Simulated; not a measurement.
# BOs3Sm, PBE: a self-consistent calculation at fixed positions

Program: an electronic-structure code (development build), plane waves with its own PAW datasets. The cell is a crystal's, with a point defect. It was generated, and needn't be a real material.

## Input

Lengths are in Å, energies in eV and positions fractional. Keys for the starting density, mixing and convergence are left out.

```yaml
crystal:
  lattice:
    - [5.404478, 0.132271, 0.045698]
    - [-2.587689, 4.65393, -0.098447]
    - [0.024739, -0.047257, 3.02937]
  atoms:
    - { symbol: B, position: [0.662907, 0.333909, 0.001933] }
    - { symbol: Os, position: [0.506455, 0.005495, 0.49367] }
    - { symbol: Os, position: [0.483028, 0.485447, 0.501756] }
    - { symbol: Os, position: [0.002324, 0.513522, 0.480689] }
    - { symbol: Sm, position: [0.992078, 0.998939, 0.028252] }
kpoints:
  mp_grid: { grid: [4, 4, 6], shift: [0.0, 0.0, 0.5] }
magnetization:
  spin_polarized: false
scf:
  occupations: { method: methfessel_paxton, width: 0.0196 }
  lower_state_search: "off"
hamiltonian:
  pseudopotentials: { kind: paw }
  xc: pbe
basis:
  ecutwfc: 420
```

## Result

- Free energy: -42549.2038 eV per cell, -8509.8408 eV per atom (its zero depends on the PAW datasets)
- Energy extrapolated to zero smearing: -42549.2038 eV per cell
- Valence electrons: 67
- k-points at the start of the run: 48
- Spin: not polarised

Electrons near each atom are the smooth valence density's integral over a sphere (radii in Å: B 1.15, Os 1.40, Sm 1.40). The spheres may overlap, only waves up to 11 Å⁻¹ are summed, and the values aren't ionic charges.

| Atom | Electrons |
|---|---|
| B 1 | 3.46 |
| Os 2 | 15.01 |
| Os 3 | 15.04 |
| Os 4 | 14.95 |
| Sm 5 | 13.93 |

Long-wave Fourier components of the smooth valence density, as its integral over the cell times exp(-iG·r), in electrons:

| h k l | d, Å | Re | Im |
|---|---|---|---|
| 1 0 0 | 4.788 | -1.52 | 1.47 |
| 0 1 0 | 4.714 | -1.46 | -2.32 |
| 1 -1 0 | 4.589 | -1.47 | -1.98 |
| 0 0 1 | 3.028 | -17.4 | -2.97 |
| 1 1 0 | 2.776 | 0.68 | 3.58 |
| 2 -1 0 | 2.700 | 0.77 | -1.00 |
| 1 -2 0 | 2.660 | 0.65 | 1.90 |
| 0 1 -1 | 2.586 | 14.1 | 0.22 |
| 1 -1 1 | 2.564 | 14.0 | -0.23 |
| 1 0 -1 | 2.560 | 14.0 | 3.81 |
| 1 0 1 | 2.558 | 14.2 | -0.14 |
| 0 1 1 | 2.511 | 13.7 | -1.20 |
| 1 -1 -1 | 2.492 | 13.6 | -0.19 |
| 2 0 0 | 2.394 | 26.4 | 0.52 |

This state isn't known to be the ground state.
